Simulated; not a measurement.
# SeRb2Cl6, r2SCAN: a self-consistent calculation at fixed positions

Program: an electronic-structure code (development build), plane waves with its own PAW datasets. The cell is strained, with displaced atoms. It was generated, and needn't be a real material.

## Input

Lengths are in Å, energies in eV and positions fractional. Keys for the starting density, mixing and convergence are left out.

```yaml
crystal:
  lattice:
    - [-0.115194, 4.981715, 4.943523]
    - [5.04443, -0.111452, 4.939781]
    - [5.026118, 4.959662, -0.093141]
  atoms:
    - { symbol: Se, position: [0.990067, 0.984042, 0.011663] }
    - { symbol: Rb, position: [0.191418, 0.26309, 0.244227] }
    - { symbol: Rb, position: [0.755752, 0.811591, 0.672822] }
    - { symbol: Cl, position: [0.755859, 0.198579, 0.234252] }
    - { symbol: Cl, position: [0.197458, 0.760543, 0.279383] }
    - { symbol: Cl, position: [0.218184, 0.749122, 0.774739] }
    - { symbol: Cl, position: [0.783607, 0.263113, 0.778492] }
    - { symbol: Cl, position: [0.2409, 0.229291, 0.765341] }
    - { symbol: Cl, position: [0.758287, 0.77013, 0.238231] }
kpoints:
  mp_grid: { grid: [3, 3, 3], shift: [0.0, 0.5, 0.5] }
magnetization:
  spin_polarized: false
scf:
  occupations: { method: fermi_dirac }
  lower_state_search: "off"
hamiltonian:
  pseudopotentials: { kind: paw }
  xc: r2scan
basis:
  ecutwfc: 500
```

## Result

- Free energy: -18546.0367 eV per cell, -2060.6707 eV per atom (its zero depends on the PAW datasets)
- Energy extrapolated to zero smearing: -18546.0367 eV per cell
- Valence electrons: 76
- k-points at the start of the run: 14
- Spin: not polarised

Electrons near each atom are the smooth valence density's integral over a sphere (radii in Å: Se 1.40, Rb 1.40, Cl 1.28). The spheres may overlap, only waves up to 11 Å⁻¹ are summed, and the values aren't ionic charges.

| Atom | Electrons |
|---|---|
| Se 1 | 15.18 |
| Rb 2 | 7.44 |
| Rb 3 | 7.48 |
| Cl 4 | 6.31 |
| Cl 5 | 6.23 |
| Cl 6 | 6.21 |
| Cl 7 | 6.26 |
| Cl 8 | 6.20 |
| Cl 9 | 6.27 |

Long-wave Fourier components of the smooth valence density, as the integral over the cell of the density times exp(-iG·r), in electrons:

| h k l | d, Å | Re | Im |
|---|---|---|---|
| 1 0 0 | 5.866 | 21.9 | 1.45 |
| 0 1 0 | 5.862 | 19.2 | 1.22 |
| 0 0 1 | 5.835 | 13.3 | -1.75 |
| 1 1 1 | 5.691 | 18.2 | 0.56 |
| 0 1 1 | 5.091 | 11.6 | -4.33 |
| 1 0 1 | 5.024 | 13.0 | -3.76 |
| 1 1 0 | 4.987 | 11.4 | 5.48 |
| 1 -1 0 | 3.625 | 13.0 | 3.10 |
| 1 0 -1 | 3.598 | 11.8 | 1.66 |
| 0 1 -1 | 3.572 | 11.1 | -1.86 |
| 1 1 2 | 3.529 | 13.3 | 5.89 |
| 1 2 1 | 3.528 | 13.0 | -3.37 |
| 2 1 1 | 3.508 | 12.7 | 8.53 |
| 1 -1 -1 | 3.095 | 7.48 | 0.77 |

This state isn't known to be the ground state.
